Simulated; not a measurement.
# Eu2, r2SCAN: a self-consistent calculation at fixed positions

Program: an electronic-structure code (development build), plane waves with its own PAW datasets. The cell matches entry 9010990 of the Crystallography Open Database, at 1.009 times its volume per atom.

## Input

Lengths are in Å, energies in eV and positions fractional. Keys for the starting density, mixing and convergence are left out.

```yaml
crystal:
  lattice:
    - [-2.30956565, 2.30956565, 2.30956565]
    - [2.30956565, -2.30956565, 2.30956565]
    - [4.6191313, 4.6191313, -4.6191313]
  atoms:
    - { symbol: Eu, position: [0.0, 0.0, 0.0] }
    - { symbol: Eu, position: [0.0, 0.0, 0.5] }
kpoints:
  mp_grid: { grid: [6, 6, 3], shift: [0.0, 0.0, 0.0] }
magnetization:
  spin_polarized: true
scf:
  occupations: { method: fermi_dirac }
hamiltonian:
  pseudopotentials: { kind: paw }
  xc: r2scan
basis:
  ecutwfc: 500
```

## Result

- Free energy: -17560.3442 eV per cell, -8780.1721 eV per atom (its zero depends on the PAW datasets)
- Energy extrapolated to zero smearing: -17560.2807 eV per cell
- Valence electrons: 34
- k-points at the start of the run: 56 (the crystal's symmetry wasn't imposed)
- Spin: collinear
- Total spin moment of the cell: about 15.4 μB

Electrons near each atom are the smooth valence density's integral over a sphere (radii in Å: Eu 1.40). The spheres may overlap, only waves up to 11 Å⁻¹ are summed, and the values aren't ionic charges. The spin moments are the program's own, from other spheres that don't overlap.

| Atom | Electrons | Spin moment, μB |
|---|---|---|
| Eu 1 | 14.74 | 7.26 |
| Eu 2 | 14.74 | 7.26 |

Long-wave Fourier components of the smooth valence density, as its integral over the cell times exp(-iG·r), in electrons:

| h k l | d, Å | Re | Im |
|---|---|---|---|
| 0 0 2 | 3.266 | 20.8 | 0.00 |
| 0 1 0 | 3.266 | 20.8 | 0.00 |
| 0 1 -2 | 3.266 | 20.8 | 0.00 |
| 1 0 0 | 3.266 | 20.8 | 0.00 |
| 1 0 -2 | 3.266 | 20.8 | 0.00 |
| 1 -1 0 | 3.266 | 20.8 | 0.00 |
| 1 1 -2 | 2.310 | 15.1 | 0.00 |
| 1 -1 2 | 2.310 | 15.1 | 0.00 |
| 1 -1 -2 | 2.310 | 15.1 | 0.00 |
| 0 1 2 | 1.886 | 11.0 | 0.00 |
| 0 1 -4 | 1.886 | 11.0 | 0.00 |
| 0 2 -2 | 1.886 | 11.0 | 0.00 |
| 1 0 2 | 1.886 | 11.0 | 0.00 |
| 1 0 -4 | 1.886 | 11.0 | 0.00 |

This state isn't known to be the ground state.
